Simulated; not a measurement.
# GaTiCo2, PBE: a self-consistent calculation at fixed positions

Program: an electronic-structure code (development build), plane waves with its own PAW datasets. The cell matches entry 1524094 of the Crystallography Open Database, at 1.045 times its volume per atom.

## Input

Lengths are in Å, energies in eV and positions fractional. Keys for the starting density, mixing and convergence are left out.

```yaml
crystal:
  lattice:
    - [0.0, 2.965352, 2.965352]
    - [2.965352, 0.0, 2.965352]
    - [2.965352, 2.965352, 0.0]
  atoms:
    - { symbol: Ga, position: [0.0, 0.0, 0.0] }
    - { symbol: Ti, position: [0.5, 0.5, 0.5] }
    - { symbol: Co, position: [0.25, 0.25, 0.25] }
    - { symbol: Co, position: [0.75, 0.75, 0.75] }
kpoints:
  mp_grid: { grid: [5, 5, 5], shift: [0.0, 0.0, 0.0] }
magnetization:
  spin_polarized: false
scf:
  occupations: { method: fermi_dirac }
  lower_state_search: "off"
hamiltonian:
  pseudopotentials: { kind: paw }
  xc: pbe
basis:
  ecutwfc: 420
```

## Result

- Free energy: -16536.9630 eV per cell, -4134.2408 eV per atom (its zero depends on the PAW datasets)
- Energy extrapolated to zero smearing: -16536.8972 eV per cell
- Valence electrons: 59
- k-points at the start of the run: 10
- Spin: not polarised

Electrons near each atom are the smooth valence density's integral over a sphere (radii in Å: Ga 1.40, Ti 1.40, Co 1.39). The spheres may overlap, only waves up to 11 Å⁻¹ are summed, and the values aren't ionic charges.

| Atom | Electrons |
|---|---|
| Ga 1 | 12.58 |
| Ti 2 | 11.19 |
| Co 3 | 16.90 |
| Co 4 | 16.90 |

Long-wave Fourier components of the smooth valence density, as its integral over the cell times exp(-iG·r), in electrons:

| h k l | d, Å | Re | Im |
|---|---|---|---|
| 1 1 1 | 3.424 | 1.70 | 0.00 |
| 0 0 1 | 3.424 | 1.70 | 0.00 |
| 0 1 0 | 3.424 | 1.70 | 0.00 |
| 1 0 0 | 3.424 | 1.70 | 0.00 |
| 0 1 1 | 2.965 | -8.86 | 0.00 |
| 1 0 1 | 2.965 | -8.86 | 0.00 |
| 1 1 0 | 2.965 | -8.86 | 0.00 |
| 1 2 1 | 2.097 | 32.1 | 0.00 |
| 2 1 1 | 2.097 | 32.1 | 0.00 |
| 0 1 -1 | 2.097 | 32.1 | 0.00 |
| 1 0 -1 | 2.097 | 32.1 | 0.00 |
| 1 1 2 | 2.097 | 32.1 | 0.00 |
| 1 -1 0 | 2.097 | 32.1 | 0.00 |
| 0 2 1 | 1.788 | 2.22 | 0.00 |

This state isn't known to be the ground state.
